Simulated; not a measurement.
# Sr2N4C2Ir6Ta2, BLYP: a self-consistent calculation at fixed positions

Program: an electronic-structure code (development build), plane waves with its own PAW datasets. The cell is a stack of two films. It was generated, and needn't be a real material.

## Input

Lengths are in Å, energies in eV and positions fractional. Keys for the starting density, mixing and convergence are left out.

```yaml
crystal:
  lattice:
    - [5.537031, -0.015363, -0.005543]
    - [-0.010973, 3.952712, 0.002797]
    - [-0.012224, 0.008636, 12.173876]
  atoms:
    - { symbol: Sr, position: [0.904592, 0.151022, 0.133759] }
    - { symbol: Sr, position: [0.173467, 0.659864, 0.389486] }
    - { symbol: "N", position: [0.613943, 0.640722, 0.084522] }
    - { symbol: "N", position: [0.86315, 0.141489, 0.34877] }
    - { symbol: "N", position: [0.201621, 0.644595, 0.174701] }
    - { symbol: "N", position: [0.465988, 0.145973, 0.431928] }
    - { symbol: C, position: [0.408135, 0.647636, 0.133878] }
    - { symbol: C, position: [0.673194, 0.150221, 0.386701] }
    - { symbol: Ir, position: [0.783365, 0.310068, 0.599081] }
    - { symbol: Ir, position: [0.269468, 0.316018, 0.821427] }
    - { symbol: Ir, position: [0.025005, 0.83279, 0.708474] }
    - { symbol: Ir, position: [0.528423, 0.82355, 0.930126] }
    - { symbol: Ir, position: [0.2722, 0.323487, 0.594689] }
    - { symbol: Ir, position: [0.781739, 0.304636, 0.819511] }
    - { symbol: Ta, position: [0.51913, 0.815442, 0.703804] }
    - { symbol: Ta, position: [0.024402, 0.817305, 0.936639] }
kpoints:
  mp_grid: { grid: [3, 5, 2], shift: [0.0, 0.5, 0.0] }
magnetization:
  spin_polarized: false
scf:
  occupations: { method: fermi_dirac }
  lower_state_search: "off"
hamiltonian:
  pseudopotentials: { kind: paw }
  xc: blyp
basis:
  ecutwfc: 420
```

## Result

- Free energy: -100838.1881 eV per cell, -6302.3868 eV per atom (its zero depends on the PAW datasets)
- Energy extrapolated to zero smearing: -100838.0419 eV per cell
- Valence electrons: 176
- k-points at the start of the run: 16
- Spin: not polarised

Electrons near each atom are the smooth valence density's integral over a sphere (radii in Å: Sr 1.40, N 1.02, C 1.06, Ir 1.40, Ta 1.40). The spheres may overlap, only waves up to 11 Å⁻¹ are summed, and the values aren't ionic charges.

| Atom | Electrons |
|---|---|
| Sr 1 | 8.16 |
| Sr 2 | 8.11 |
| N 3 | 5.30 |
| N 4 | 5.51 |
| N 5 | 5.29 |
| N 6 | 5.24 |
| C 7 | 4.99 |
| C 8 | 5.41 |
| Ir 9 | 15.97 |
| Ir 10 | 16.14 |
| Ir 11 | 16.14 |
| Ir 12 | 16.11 |
| Ir 13 | 16.03 |
| Ir 14 | 16.15 |
| Ta 15 | 11.30 |
| Ta 16 | 11.20 |

Long-wave Fourier components of the smooth valence density, as its integral over the cell times exp(-iG·r), in electrons:

| h k l | d, Å | Re | Im |
|---|---|---|---|
| 0 0 1 | 12.174 | 3.45 | 56.8 |
| 0 0 2 | 6.087 | -11.5 | 1.02 |
| 1 0 0 | 5.537 | 4.09 | -0.67 |
| 1 0 -1 | 5.044 | -3.60 | 5.48 |
| 1 0 1 | 5.036 | -3.84 | 4.72 |
| 1 0 -2 | 4.100 | -12.9 | 6.59 |
| 1 0 2 | 4.092 | -10.6 | -3.31 |
| 0 0 3 | 4.058 | -0.33 | 2.58 |
| 0 1 0 | 3.953 | -0.41 | -8.13 |
| 0 1 1 | 3.761 | 13.4 | 23.7 |
| 0 1 -1 | 3.758 | -2.97 | 25.8 |
| 0 1 2 | 3.317 | -1.25 | 11.1 |
| 0 1 -2 | 3.313 | 2.24 | -6.31 |
| 1 0 -3 | 3.276 | 1.47 | 7.31 |

This state isn't known to be the ground state.
